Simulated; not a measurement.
# CuF5, r2SCAN: a self-consistent calculation at fixed positions

Program: an electronic-structure code (development build), plane waves with its own PAW datasets. The system is an isolated atom, molecule or cluster in a periodic box.

## Input

Lengths are in Å, energies in eV and positions fractional. Keys for the starting density, mixing and convergence are left out.

```yaml
crystal:
  lattice:
    - [10.617298, 0.0, 0.0]
    - [0.0, 10.617298, 0.0]
    - [0.0, 0.0, 10.617298]
  atoms:
    - { symbol: Cu, position: [0.5, 0.5, 0.5] }
    - { symbol: F, position: [0.668490032, 0.5, 0.5] }
    - { symbol: F, position: [0.415754984, 0.645916648, 0.5] }
    - { symbol: F, position: [0.415754984, 0.354083352, 0.5] }
    - { symbol: F, position: [0.5, 0.5, 0.668490032] }
    - { symbol: F, position: [0.5, 0.5, 0.331509968] }
kpoints:
  mp_grid: { grid: [1, 1, 1], shift: [0.0, 0.0, 0.0] }
magnetization:
  spin_polarized: false
scf:
  occupations: { method: fermi_dirac }
  lower_state_search: "off"
hamiltonian:
  pseudopotentials: { kind: paw }
  xc: r2scan
basis:
  ecutwfc: 500
```

## Result

- Free energy: -10669.2553 eV per cell, -1778.2092 eV per atom (its zero depends on the PAW datasets)
- Energy extrapolated to zero smearing: -10669.0748 eV per cell
- Valence electrons: 54
- k-points at the start of the run: 1
- Spin: not polarised

Electrons near each atom are the smooth valence density's integral over a sphere (radii in Å: Cu 1.40, F 0.96). The spheres may overlap, only waves up to 11 Å⁻¹ are summed, and the values aren't ionic charges.

| Atom | Electrons |
|---|---|
| Cu 1 | 20.22 |
| F 2 | 6.55 |
| F 3 | 6.55 |
| F 4 | 6.55 |
| F 5 | 6.56 |
| F 6 | 6.56 |

Long-wave Fourier components of the smooth valence density, as its integral over the cell times exp(-iG·r), in electrons:

| h k l | d, Å | Re | Im |
|---|---|---|---|
| 0 0 1 | 10.617 | -45.6 | 0.00 |
| 0 1 0 | 10.617 | -47.3 | 0.00 |
| 1 0 0 | 10.617 | -47.3 | -0.96 |
| 0 1 1 | 7.508 | 39.2 | 0.00 |
| 0 1 -1 | 7.508 | 39.2 | 0.00 |
| 1 0 1 | 7.508 | 39.2 | 0.94 |
| 1 0 -1 | 7.508 | 39.2 | 0.94 |
| 1 1 0 | 7.508 | 41.6 | -1.75 |
| 1 -1 0 | 7.508 | 41.6 | -1.75 |
| 1 1 1 | 6.130 | -33.8 | 1.70 |
| 1 1 -1 | 6.130 | -33.8 | 1.70 |
| 1 -1 1 | 6.130 | -33.8 | 1.70 |
| 1 -1 -1 | 6.130 | -33.8 | 1.70 |
| 0 0 2 | 5.309 | 29.3 | 0.00 |

This state isn't known to be the ground state.
